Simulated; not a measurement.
# Sr2MnF4, PBE: a self-consistent calculation at fixed positions

Program: an electronic-structure code (development build), plane waves with its own PAW datasets. The cell is a known structure type with other elements put in, then strained and with its atoms displaced. It was generated, and needn't be a real material.

## Input

Lengths are in Å, energies in eV and positions fractional. Keys for the starting density, mixing and convergence are left out.

```yaml
crystal:
  lattice:
    - [-0.002524, 3.965277, -0.000205]
    - [3.990811, -0.002524, -0.01003]
    - [2.010692, 1.981715, -6.522354]
  atoms:
    - { symbol: Sr, position: [0.368703, 0.348699, 0.301075] }
    - { symbol: Sr, position: [0.634615, 0.621817, 0.71561] }
    - { symbol: Mn, position: [0.987192, 0.028315, 0.998448], spin: 4.5 }
    - { symbol: F, position: [0.503085, 0.036046, 0.988309] }
    - { symbol: F, position: [0.011931, 0.486045, 0.016704] }
    - { symbol: F, position: [0.167088, 0.176778, 0.68006] }
    - { symbol: F, position: [0.83697, 0.872715, 0.31663] }
kpoints:
  mp_grid: { grid: [5, 5, 3], shift: [0.5, 0.0, 0.0] }
magnetization:
  spin_polarized: true
  magnetic_field: 24.28
scf:
  occupations: { method: fermi_dirac, width: 0.0216 }
hamiltonian:
  pseudopotentials: { kind: paw }
  xc: pbe
basis:
  ecutwfc: 420
```

## Result

- Free energy: -14225.0043 eV per cell, -2032.1435 eV per atom (its zero depends on the PAW datasets)
- Energy extrapolated to zero smearing: -14225.0004 eV per cell
- Valence electrons: 63
- k-points at the start of the run: 38
- Spin: collinear
- Total spin moment of the cell: about 3.4 μB

Electrons near each atom are the smooth valence density's integral over a sphere (radii in Å: Sr 1.40, Mn 1.40, F 0.96). The spheres may overlap, only waves up to 11 Å⁻¹ are summed, and the values aren't ionic charges. The spin moments are the program's own, from other spheres that don't overlap.

| Atom | Electrons | Spin moment, μB |
|---|---|---|
| Sr 1 | 8.07 | -0.09 |
| Sr 2 | 8.08 | -0.10 |
| Mn 3 | 15.04 | 3.47 |
| F 4 | 6.79 | 0.07 |
| F 5 | 6.79 | 0.08 |
| F 6 | 6.71 | 0.02 |
| F 7 | 6.71 | 0.01 |

Long-wave Fourier components of the smooth valence density, as its integral over the cell times exp(-iG·r), in electrons:

| h k l | d, Å | Re | Im |
|---|---|---|---|
| 0 0 1 | 6.517 | 16.9 | 0.09 |
| 0 1 1 | 3.821 | 11.0 | -3.97 |
| 0 1 0 | 3.811 | 10.7 | -5.75 |
| 1 0 1 | 3.794 | 12.2 | 0.04 |
| 1 0 0 | 3.793 | 9.97 | 0.61 |
| 0 0 2 | 3.259 | 6.06 | 0.63 |
| 0 1 2 | 2.946 | 8.19 | -0.05 |
| 0 1 -1 | 2.932 | 7.54 | -1.63 |
| 1 0 2 | 2.929 | 8.03 | -2.27 |
| 1 0 -1 | 2.929 | 7.55 | 2.00 |
| 1 -1 0 | 2.815 | 18.2 | 2.96 |
| 1 1 1 | 2.811 | 18.4 | -0.87 |
| 1 -1 -1 | 2.587 | -7.35 | 1.42 |
| 1 1 2 | 2.585 | -7.55 | 1.43 |

This state isn't known to be the ground state.
